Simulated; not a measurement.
# V2Cu2Li2O8, PBE: a self-consistent calculation at fixed positions

Program: an electronic-structure code (development build), plane waves with its own PAW datasets. The cell is disordered. It was generated, and needn't be a real material.

## Input

Lengths are in Å, energies in eV and positions fractional. Keys for the starting density, mixing and convergence are left out.

```yaml
crystal:
  lattice:
    - [5.366131, -0.725878, 0.135617]
    - [0.083, 5.190624, -0.230658]
    - [0.148573, 0.074142, 5.488817]
  atoms:
    - { symbol: V, position: [0.314646, 0.988076, 0.852839] }
    - { symbol: V, position: [0.560551, 0.706014, 0.480287] }
    - { symbol: Cu, position: [0.951331, 0.612532, 0.027766] }
    - { symbol: Cu, position: [0.934124, 0.41547, 0.556425] }
    - { symbol: Li, position: [0.283419, 0.36045, 0.202909] }
    - { symbol: Li, position: [0.883514, 0.050313, 0.233695] }
    - { symbol: O, position: [0.9804, 0.222242, 0.88978] }
    - { symbol: O, position: [0.5978, 0.792977, 0.066034] }
    - { symbol: O, position: [0.632928, 0.248708, 0.03805] }
    - { symbol: O, position: [0.527779, 0.507067, 0.899018] }
    - { symbol: O, position: [0.322625, 0.961244, 0.272008] }
    - { symbol: O, position: [0.253967, 0.547864, 0.764985] }
    - { symbol: O, position: [0.149104, 0.791518, 0.50283] }
    - { symbol: O, position: [0.877476, 0.998105, 0.631506] }
kpoints:
  mp_grid: { grid: [4, 4, 4], shift: [0.5, 0.0, 0.0] }
magnetization:
  spin_polarized: false
scf:
  occupations: { method: fermi_dirac }
  lower_state_search: "off"
hamiltonian:
  pseudopotentials: { kind: paw }
  xc: pbe
basis:
  ecutwfc: 420
```

## Result

- Free energy: -24001.5548 eV per cell, -1714.3968 eV per atom (its zero depends on the PAW datasets)
- Energy extrapolated to zero smearing: -24001.3669 eV per cell
- Valence electrons: 118
- k-points at the start of the run: 32
- Spin: not polarised

Electrons near each atom are the smooth valence density's integral over a sphere (radii in Å: V 1.40, Cu 1.40, Li 1.40, O 0.95). The spheres may overlap, only waves up to 11 Å⁻¹ are summed, and the values aren't ionic charges.

| Atom | Electrons |
|---|---|
| V 1 | 11.73 |
| V 2 | 11.77 |
| Cu 3 | 18.35 |
| Cu 4 | 18.43 |
| Li 5 | 2.93 |
| Li 6 | 3.10 |
| O 7 | 5.48 |
| O 8 | 5.47 |
| O 9 | 5.43 |
| O 10 | 5.42 |
| O 11 | 5.45 |
| O 12 | 5.51 |
| O 13 | 5.43 |
| O 14 | 5.40 |

Long-wave Fourier components of the smooth valence density, as its integral over the cell times exp(-iG·r), in electrons:

| h k l | d, Å | Re | Im |
|---|---|---|---|
| 0 0 1 | 5.483 | 6.99 | 13.0 |
| 1 0 0 | 5.372 | 15.7 | 3.41 |
| 0 1 0 | 5.158 | -15.1 | 13.9 |
| 1 -1 0 | 3.961 | -21.2 | -3.51 |
| 1 0 1 | 3.930 | 0.56 | 5.28 |
| 0 1 -1 | 3.804 | -4.81 | 3.71 |
| 1 0 -1 | 3.751 | -8.68 | -8.24 |
| 0 1 1 | 3.711 | 7.48 | -4.36 |
| 1 1 0 | 3.519 | -12.6 | -22.2 |
| 1 -1 1 | 3.296 | -3.34 | -22.2 |
| 1 -1 -1 | 3.132 | 6.96 | -15.4 |
| 1 1 1 | 2.980 | -3.06 | 19.6 |
| 1 1 -1 | 2.943 | -12.0 | 8.97 |
| 0 0 2 | 2.741 | 30.0 | -5.34 |

This state isn't known to be the ground state.
